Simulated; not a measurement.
# Ir6Mo2, PBE: a self-consistent calculation at fixed positions

Program: an electronic-structure code (development build), plane waves with its own PAW datasets. The cell is a known structure type with other elements put in, then strained and with its atoms displaced. It was generated, and needn't be a real material.

## Input

Lengths are in Å, energies in eV and positions fractional. Keys for the starting density, mixing and convergence are left out.

```yaml
crystal:
  lattice:
    - [2.783936, 4.728702, 0.126963]
    - [-2.778518, 4.725574, -0.046525]
    - [0.139604, 0.037371, 4.474719]
  atoms:
    - { symbol: Ir, position: [0.813027, 0.85809, 0.264009] }
    - { symbol: Ir, position: [0.128572, 0.698834, 0.796191] }
    - { symbol: Ir, position: [0.346294, 0.799231, 0.239301] }
    - { symbol: Ir, position: [0.177523, 0.130053, 0.72833] }
    - { symbol: Ir, position: [0.850528, 0.346262, 0.190076] }
    - { symbol: Ir, position: [0.676519, 0.189727, 0.688606] }
    - { symbol: Mo, position: [0.323008, 0.317037, 0.203718] }
    - { symbol: Mo, position: [0.657581, 0.692693, 0.720663] }
kpoints:
  mp_grid: { grid: [4, 4, 4], shift: [0.5, 0.0, 0.5] }
magnetization:
  spin_polarized: false
scf:
  occupations: { method: fermi_dirac }
  lower_state_search: "off"
hamiltonian:
  pseudopotentials: { kind: paw }
  xc: pbe
basis:
  ecutwfc: 420
```

## Result

- Free energy: -81524.2558 eV per cell, -10190.5320 eV per atom (its zero depends on the PAW datasets)
- Energy extrapolated to zero smearing: -81524.1588 eV per cell
- Valence electrons: 130
- k-points at the start of the run: 32
- Spin: not polarised

Electrons near each atom are the smooth valence density's integral over a sphere (radii in Å: Ir 1.40, Mo 1.40). The spheres may overlap, only waves up to 11 Å⁻¹ are summed, and the values aren't ionic charges.

| Atom | Electrons |
|---|---|
| Ir 1 | 16.38 |
| Ir 2 | 16.29 |
| Ir 3 | 16.27 |
| Ir 4 | 16.32 |
| Ir 5 | 16.26 |
| Ir 6 | 16.25 |
| Mo 7 | 12.82 |
| Mo 8 | 12.95 |

Long-wave Fourier components of the smooth valence density, as its integral over the cell times exp(-iG·r), in electrons:

| h k l | d, Å | Re | Im |
|---|---|---|---|
| 1 0 0 | 4.790 | 4.07 | 1.82 |
| 0 1 0 | 4.788 | 6.70 | 2.96 |
| 1 1 0 | 4.727 | 3.56 | -2.62 |
| 0 0 1 | 4.468 | 2.68 | -0.35 |
| 1 0 1 | 3.373 | 7.96 | -3.93 |
| 0 1 -1 | 3.343 | -9.24 | -3.05 |
| 1 1 1 | 3.274 | -1.46 | 2.24 |
| 1 1 -1 | 3.220 | 3.08 | -4.14 |
| 0 1 1 | 3.195 | -3.88 | 4.51 |
| 1 0 -1 | 3.170 | 1.40 | -8.49 |
| 1 -1 0 | 2.777 | -3.85 | -0.58 |
| 2 1 0 | 2.741 | -4.70 | 1.26 |
| 1 2 0 | 2.740 | -4.47 | 2.06 |
| 1 -1 1 | 2.427 | 5.69 | 0.03 |

This state isn't known to be the ground state.
